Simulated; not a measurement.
# N2Sc2, r2SCAN: a self-consistent calculation at fixed positions

Program: an electronic-structure code (development build), plane waves with its own PAW datasets. The cell is a known structure type with other elements put in, then strained and with its atoms displaced. It was generated, and needn't be a real material.

## Input

Lengths are in Å, energies in eV and positions fractional. Keys for the starting density, mixing and convergence are left out.

```yaml
crystal:
  lattice:
    - [1.591893, 3.12553, 0.002488]
    - [-1.564317, 3.109609, -0.076254]
    - [0.126379, -0.068354, 5.382921]
  atoms:
    - { symbol: "N", position: [0.67906, 0.641974, 0.384503] }
    - { symbol: "N", position: [0.353513, 0.304728, 0.889748] }
    - { symbol: Sc, position: [0.656682, 0.677821, 0.994503] }
    - { symbol: Sc, position: [0.32082, 0.336732, 0.502359] }
kpoints:
  mp_grid: { grid: [6, 6, 4], shift: [0.0, 0.0, 0.0] }
magnetization:
  spin_polarized: false
scf:
  occupations: { method: fermi_dirac, width: 0.015 }
  lower_state_search: "off"
hamiltonian:
  pseudopotentials: { kind: paw }
  xc: r2scan
basis:
  ecutwfc: 500
```

## Result

- Free energy: -5057.8911 eV per cell, -1264.4728 eV per atom (its zero depends on the PAW datasets)
- Energy extrapolated to zero smearing: -5057.8911 eV per cell
- Valence electrons: 32
- k-points at the start of the run: 76
- Spin: not polarised

Electrons near each atom are the smooth valence density's integral over a sphere (radii in Å: N 1.02, Sc 1.40). The spheres may overlap, only waves up to 11 Å⁻¹ are summed, and the values aren't ionic charges.

| Atom | Electrons |
|---|---|
| N 1 | 5.05 |
| N 2 | 5.09 |
| Sc 3 | 10.33 |
| Sc 4 | 10.25 |

Long-wave Fourier components of the smooth valence density, as the integral over the cell of the density times exp(-iG·r), in electrons:

| h k l | d, Å | Re | Im |
|---|---|---|---|
| 0 0 1 | 5.377 | 0.10 | 0.31 |
| 1 1 0 | 3.117 | -10.6 | -0.41 |
| 1 0 0 | 2.826 | -9.50 | -0.05 |
| 0 1 0 | 2.802 | -9.01 | -0.31 |
| 1 1 -1 | 2.726 | 3.60 | -5.20 |
| 0 0 2 | 2.688 | 12.5 | 6.74 |
| 1 1 1 | 2.668 | -3.66 | -5.83 |
| 0 1 -1 | 2.542 | -2.25 | 5.07 |
| 1 0 1 | 2.535 | 2.19 | 5.06 |
| 1 0 -1 | 2.469 | -4.26 | 5.86 |
| 0 1 1 | 2.431 | 4.16 | 5.83 |
| 1 1 -2 | 2.061 | -5.41 | 2.21 |
| 1 1 2 | 2.011 | -4.25 | -2.15 |
| 0 1 -2 | 1.995 | -4.21 | 1.95 |

This state isn't known to be the ground state.
